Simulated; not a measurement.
# Zr2Ir4, a composed functional: a self-consistent calculation at fixed positions

Program: an electronic-structure code (development build), plane waves with its own PAW datasets. The cell is strained, with displaced atoms. It was generated, and needn't be a real material.

## Input

Lengths are in Å, energies in eV and positions fractional. Keys for the starting density, mixing and convergence are left out.

```yaml
crystal:
  lattice:
    - [-0.032229, 3.576355, 3.571989]
    - [3.577111, -0.027949, 3.567709]
    - [3.530898, 3.525862, 0.018264]
  atoms:
    - { symbol: Zr, position: [0.97776, 0.000169, 0.995198] }
    - { symbol: Zr, position: [0.315861, 0.189931, 0.215723] }
    - { symbol: Ir, position: [0.64236, 0.656284, 0.608844] }
    - { symbol: Ir, position: [0.116639, 0.649791, 0.598438] }
    - { symbol: Ir, position: [0.632931, 0.586283, 0.15731] }
    - { symbol: Ir, position: [0.639434, 0.093763, 0.661493] }
kpoints:
  mp_grid: { grid: [3, 3, 3], shift: [0, 0, 0] }
magnetization:
  spin_polarized: false
scf:
  occupations: { method: fermi_dirac }
hamiltonian:
  pseudopotentials: { kind: paw }
  xc: { preset: r2scan0, exx: 0.377 }
basis:
  ecutwfc: 500
```

## Result

The hybrid ran on the mesh above. Its free energy and density were then corrected to a 4×4×5 mesh, by adding the change that an r2SCAN run showed between the two meshes.

- Free energy: -56162.0040 eV per cell, -9360.3340 eV per atom (its zero depends on the PAW datasets)
- Valence electrons: 92
- k-points at the start of the run: 14
- Spin: not polarised

Electrons near each atom are the smooth valence density's integral over a sphere (radii in Å: Zr 1.40, Ir 1.40). The spheres may overlap, only waves up to 11 Å⁻¹ are summed, and the values aren't ionic charges.

| Atom | Electrons |
|---|---|
| Zr 1 | 10.17 |
| Zr 2 | 10.24 |
| Ir 3 | 16.83 |
| Ir 4 | 16.78 |
| Ir 5 | 16.73 |
| Ir 6 | 16.88 |

Long-wave Fourier components of the smooth valence density, as its integral over the cell times exp(-iG·r), in electrons:

| h k l | d, Å | Re | Im |
|---|---|---|---|
| 1 0 0 | 4.150 | -10.6 | 14.5 |
| 0 1 0 | 4.144 | -3.92 | 13.0 |
| 1 1 1 | 4.101 | -10.5 | -10.0 |
| 0 0 1 | 4.072 | -10.2 | 7.97 |
| 0 1 1 | 3.569 | 0.16 | -3.76 |
| 1 0 1 | 3.564 | -3.33 | 2.56 |
| 1 1 0 | 3.561 | -1.35 | 1.89 |
| 1 -1 0 | 2.550 | 7.94 | -3.77 |
| 2 1 1 | 2.527 | 9.00 | -0.30 |
| 1 2 1 | 2.526 | 8.79 | 7.09 |
| 1 0 -1 | 2.516 | 8.04 | -3.11 |
| 0 1 -1 | 2.511 | 9.78 | -11.4 |
| 1 1 2 | 2.495 | 8.04 | 4.24 |
| 0 2 1 | 2.166 | 12.3 | 8.77 |

This state isn't known to be the ground state.
